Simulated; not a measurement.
# Si2CeNi2, PBE: a self-consistent calculation at fixed positions

Program: an electronic-structure code (development build), plane waves with its own PAW datasets. The cell is a known structure type with other elements put in, then strained and with its atoms displaced. It was generated, and needn't be a real material.

## Input

Lengths are in Å, energies in eV and positions fractional. Keys for the starting density, mixing and convergence are left out.

```yaml
crystal:
  lattice:
    - [0.058798, 3.884751, -0.057183]
    - [3.844508, 0.058798, 0.007941]
    - [1.941848, 2.042387, -4.908748]
  atoms:
    - { symbol: Si, position: [0.38925, 0.336847, 0.284541] }
    - { symbol: Si, position: [0.625971, 0.640821, 0.752924] }
    - { symbol: Ce, position: [0.002656, 0.045706, 0.011292] }
    - { symbol: Ni, position: [0.730664, 0.252224, 0.497404] }
    - { symbol: Ni, position: [0.272752, 0.768284, 0.488953] }
kpoints:
  mp_grid: { grid: [5, 5, 4], shift: [0.0, 0.5, 0.5] }
magnetization:
  spin_polarized: true
scf:
  occupations: { method: fermi_dirac }
hamiltonian:
  pseudopotentials: { kind: paw }
  xc: pbe
basis:
  ecutwfc: 420
```

## Result

- Free energy: -19529.7538 eV per cell, -3905.9508 eV per atom (its zero depends on the PAW datasets)
- Energy extrapolated to zero smearing: -19529.6595 eV per cell
- Valence electrons: 56
- k-points at the start of the run: 50
- Spin: collinear, with every site's spin moment under 0.01 μB

Electrons near each atom are the smooth valence density's integral over a sphere (radii in Å: Si 1.40, Ce 1.40, Ni 1.38). The spheres may overlap, only waves up to 11 Å⁻¹ are summed, and the values aren't ionic charges.

| Atom | Electrons |
|---|---|
| Si 1 | 4.32 |
| Si 2 | 3.77 |
| Ce 3 | 9.48 |
| Ni 4 | 18.29 |
| Ni 5 | 18.29 |

Long-wave Fourier components of the smooth valence density, as its integral over the cell times exp(-iG·r), in electrons:

| h k l | d, Å | Re | Im |
|---|---|---|---|
| 0 0 1 | 4.883 | -24.5 | -1.91 |
| 1 0 1 | 3.644 | 7.19 | -0.07 |
| 0 1 0 | 3.582 | 5.30 | -1.97 |
| 1 0 0 | 3.572 | -0.41 | 0.07 |
| 0 1 1 | 3.570 | 2.33 | -1.99 |
| 1 1 1 | 2.774 | -20.6 | -0.75 |
| 1 -1 0 | 2.691 | -20.7 | -0.64 |
| 1 0 2 | 2.531 | 2.18 | -0.96 |
| 0 1 -1 | 2.490 | 2.03 | -0.26 |
| 0 1 2 | 2.478 | 3.45 | -1.39 |
| 1 0 -1 | 2.459 | 7.57 | -0.01 |
| 0 0 2 | 2.441 | 25.9 | 1.96 |
| 1 1 2 | 2.430 | 26.5 | -0.93 |
| 1 1 0 | 2.394 | 25.9 | -2.56 |

This state isn't known to be the ground state. An open f shell has many self-consistent states, and a run often ends in a higher one.
